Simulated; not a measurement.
# Ag6Zn2Ga4, a composed functional: a self-consistent calculation at fixed positions

Program: an electronic-structure code (development build), plane waves with its own PAW datasets. The cell is a stack of two films. It was generated, and needn't be a real material.

## Input

Lengths are in Å, energies in eV and positions fractional. Keys for the starting density, mixing and convergence are left out.

```yaml
crystal:
  lattice:
    - [3.192599, 0.023038, -0.070609]
    - [-0.023038, -3.206488, -0.013719]
    - [-0.448542, 0.087149, 20.21587]
  atoms:
    - { symbol: Ag, position: [0.505143, 0.143743, 0.11582] }
    - { symbol: Ag, position: [0.478913, 0.146607, 0.270569] }
    - { symbol: Zn, position: [0.006954, 0.644683, 0.03872] }
    - { symbol: Zn, position: [0.006095, 0.622961, 0.197204] }
    - { symbol: Ga, position: [0.146497, 0.118595, 0.458849] }
    - { symbol: Ga, position: [0.127924, 0.109177, 0.61981] }
    - { symbol: Ga, position: [0.121151, 0.116963, 0.776693] }
    - { symbol: Ga, position: [0.136273, 0.110641, 0.93592] }
    - { symbol: Ag, position: [0.658972, 0.623947, 0.381405] }
    - { symbol: Ag, position: [0.635707, 0.614971, 0.542155] }
    - { symbol: Ag, position: [0.62103, 0.630784, 0.695366] }
    - { symbol: Ag, position: [0.633802, 0.607823, 0.856271] }
kpoints:
  mp_grid: { grid: [6, 6, 1], shift: [0.5, 0.0, 0.0] }
magnetization:
  spin_polarized: false
scf:
  occupations: { method: gaussian, width: 0.0931 }
  lower_state_search: "off"
hamiltonian:
  pseudopotentials: { kind: paw }
  xc: { exchange: { slater: 0.77, b88: 0.23 }, correlation: lda }
basis:
  ecutwfc: 420
```

## Result

- Free energy: -66512.8271 eV per cell, -5542.7356 eV per atom (its zero depends on the PAW datasets)
- Energy extrapolated to zero smearing: -66512.8204 eV per cell
- Valence electrons: 190
- k-points at the start of the run: 18
- Spin: not polarised

Electrons near each atom are the smooth valence density's integral over a sphere (radii in Å: Ag 1.40, Zn 1.40, Ga 1.40). The spheres may overlap, only waves up to 11 Å⁻¹ are summed, and the values aren't ionic charges.

| Atom | Electrons |
|---|---|
| Ag 1 | 18.12 |
| Ag 2 | 18.09 |
| Zn 3 | 11.21 |
| Zn 4 | 11.27 |
| Ga 5 | 12.00 |
| Ga 6 | 12.10 |
| Ga 7 | 12.04 |
| Ga 8 | 11.96 |
| Ag 9 | 18.08 |
| Ag 10 | 18.16 |
| Ag 11 | 18.20 |
| Ag 12 | 18.16 |

Long-wave Fourier components of the smooth valence density, as its integral over the cell times exp(-iG·r), in electrons:

| h k l | d, Å | Re | Im |
|---|---|---|---|
| 0 0 1 | 20.200 | -7.48 | 2.61 |
| 0 0 2 | 10.100 | -7.06 | -3.99 |
| 0 0 3 | 6.734 | -9.20 | -0.86 |
| 0 0 4 | 5.050 | -9.76 | -0.89 |
| 0 0 5 | 4.040 | -9.19 | -6.82 |
| 0 0 6 | 3.367 | -12.0 | -10.3 |
| 0 1 0 | 3.206 | -5.64 | 3.38 |
| 1 0 0 | 3.190 | -17.8 | 10.1 |
| 1 0 -1 | 3.173 | 12.3 | -20.2 |
| 0 1 -1 | 3.171 | 17.1 | -1.19 |
| 0 1 1 | 3.162 | -3.67 | -13.0 |
| 1 0 1 | 3.130 | 9.64 | 0.06 |
| 1 0 -2 | 3.081 | 21.2 | -1.97 |
| 0 1 -2 | 3.064 | 2.04 | 9.36 |

This state isn't known to be the ground state.
